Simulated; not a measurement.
# V3B4EuBi2Mg2, PBE: a self-consistent calculation at fixed positions

Program: an electronic-structure code (development build), plane waves with its own PAW datasets. The cell is a stack of two films. It was generated, and needn't be a real material.

## Input

Lengths are in Å, energies in eV and positions fractional. Keys for the starting density, mixing and convergence are left out.

```yaml
crystal:
  lattice:
    - [4.414873, -0.021348, 0.01194]
    - [-0.061819, 7.357082, 0.103327]
    - [0.018404, 0.097494, 6.771483]
  atoms:
    - { symbol: V, position: [0.038165, 0.110456, 0.13513] }
    - { symbol: V, position: [0.270324, 0.732227, 0.150671] }
    - { symbol: V, position: [0.762609, 0.503929, 0.113292] }
    - { symbol: B, position: [0.525263, 0.991325, 0.083838] }
    - { symbol: B, position: [0.535755, 0.231973, 0.172521] }
    - { symbol: B, position: [0.292359, 0.397094, 0.071659] }
    - { symbol: B, position: [0.775758, 0.800544, 0.184746] }
    - { symbol: Eu, position: [0.849914, 0.665157, 0.623922] }
    - { symbol: Bi, position: [0.354468, 0.930994, 0.393698] }
    - { symbol: Bi, position: [0.36514, 0.429158, 0.820061] }
    - { symbol: Mg, position: [0.369809, 0.30376, 0.403111] }
    - { symbol: Mg, position: [0.369442, 0.052346, 0.830541] }
kpoints:
  mp_grid: { grid: [4, 3, 3], shift: [0.0, 0.0, 0.5] }
magnetization:
  spin_polarized: false
scf:
  occupations: { method: fermi_dirac }
  lower_state_search: "off"
hamiltonian:
  pseudopotentials: { kind: paw }
  xc: pbe
basis:
  ecutwfc: 420
```

## Result

- Free energy: -46750.6161 eV per cell, -3895.8847 eV per atom (its zero depends on the PAW datasets)
- Energy extrapolated to zero smearing: -46750.0726 eV per cell
- Valence electrons: 118
- k-points at the start of the run: 19
- Spin: not polarised

Electrons near each atom are the smooth valence density's integral over a sphere (radii in Å: V 1.40, B 1.15, Eu 1.40, Bi 1.40, Mg 1.40). The spheres may overlap, only waves up to 11 Å⁻¹ are summed, and the values aren't ionic charges.

| Atom | Electrons |
|---|---|
| V 1 | 12.27 |
| V 2 | 12.57 |
| V 3 | 12.23 |
| B 4 | 3.15 |
| B 5 | 3.17 |
| B 6 | 3.77 |
| B 7 | 2.76 |
| Eu 8 | 14.76 |
| Bi 9 | 13.34 |
| Bi 10 | 13.55 |
| Mg 11 | 9.42 |
| Mg 12 | 9.30 |

Long-wave Fourier components of the smooth valence density, as its integral over the cell times exp(-iG·r), in electrons:

| h k l | d, Å | Re | Im |
|---|---|---|---|
| 0 1 0 | 7.354 | -4.42 | 4.13 |
| 0 0 1 | 6.769 | 12.2 | -16.5 |
| 0 1 1 | 5.053 | -3.89 | -19.9 |
| 0 1 -1 | 4.912 | -4.66 | 3.16 |
| 1 0 0 | 4.415 | -12.5 | -20.1 |
| 1 -1 0 | 3.808 | 8.55 | -24.6 |
| 1 1 0 | 3.763 | -10.9 | -8.64 |
| 1 0 1 | 3.707 | -2.59 | -5.12 |
| 1 0 -1 | 3.688 | 6.97 | 1.03 |
| 0 2 0 | 3.677 | 7.79 | -4.47 |
| 0 0 2 | 3.385 | -7.79 | -13.7 |
| 1 -1 -1 | 3.333 | -3.84 | -0.84 |
| 1 1 1 | 3.316 | -0.12 | -22.6 |
| 1 -1 1 | 3.305 | 3.14 | 17.2 |

This state isn't known to be the ground state.
